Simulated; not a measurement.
# Hg2Y, r2SCAN with spin-orbit coupling: a self-consistent calculation at fixed positions

Program: an electronic-structure code (development build), plane waves with its own PAW datasets. The cell is a known structure type with other elements put in, then strained and with its atoms displaced. It was generated, and needn't be a real material.

## Input

Lengths are in Å, energies in eV and positions fractional. Keys for the starting density, mixing and convergence are left out.

```yaml
crystal:
  lattice:
    - [4.720378, 0.065005, -0.146317]
    - [-2.303893, 3.872326, 0.034941]
    - [-0.107673, -0.032475, 3.56187]
  atoms:
    - { symbol: Hg, position: [0.337848, 0.663719, 0.474069] }
    - { symbol: Hg, position: [0.678918, 0.327376, 0.533317] }
    - { symbol: "Y", position: [0.997572, 0.003192, 0.003337] }
kpoints:
  mp_grid: { grid: [5, 5, 5], shift: [0.5, 0.5, 0.0] }
magnetization:
  noncollinear: true
  spin_orbit: true
scf:
  occupations: { method: fermi_dirac, width: 0.0691 }
hamiltonian:
  pseudopotentials: { kind: paw_fr }
  xc: r2scan
basis:
  ecutwfc: 500
```

## Result

- Free energy: -31462.3223 eV per cell, -10487.4408 eV per atom (its zero depends on the PAW datasets)
- Energy extrapolated to zero smearing: -31462.3117 eV per cell
- Valence electrons: 51
- k-points at the start of the run: 63
- Spin: spinor wavefunctions, with every site's spin moment under 0.01 μB

Electrons near each atom are the smooth valence density's integral over a sphere (radii in Å: Hg 1.40, Y 1.40). The spheres may overlap, only waves up to 11 Å⁻¹ are summed, and the values aren't ionic charges.

| Atom | Electrons |
|---|---|
| Hg 1 | 18.90 |
| Hg 2 | 18.90 |
| Y 3 | 8.82 |

Long-wave Fourier components of the smooth valence density, as its integral over the cell times exp(-iG·r), in electrons:

| h k l | d, Å | Re | Im |
|---|---|---|---|
| 1 0 0 | 4.084 | -7.69 | 0.89 |
| 1 -1 0 | 3.986 | -9.14 | 1.54 |
| 0 1 0 | 3.903 | -8.02 | -0.55 |
| 0 0 1 | 3.556 | -21.6 | 0.52 |
| 1 0 -1 | 2.768 | 19.4 | -0.26 |
| 1 -1 -1 | 2.712 | 12.8 | -0.22 |
| 0 1 -1 | 2.652 | 11.6 | 0.37 |
| 0 1 1 | 2.606 | 18.4 | -0.11 |
| 1 0 1 | 2.603 | 11.0 | -0.53 |
| 1 -1 1 | 2.600 | 19.0 | -1.48 |
| 2 -1 0 | 2.356 | 22.9 | -2.38 |
| 1 1 0 | 2.305 | 22.5 | -0.48 |
| 1 -2 0 | 2.252 | 21.6 | -1.79 |
| 2 0 0 | 2.042 | -5.61 | 1.00 |

This state isn't known to be the ground state.
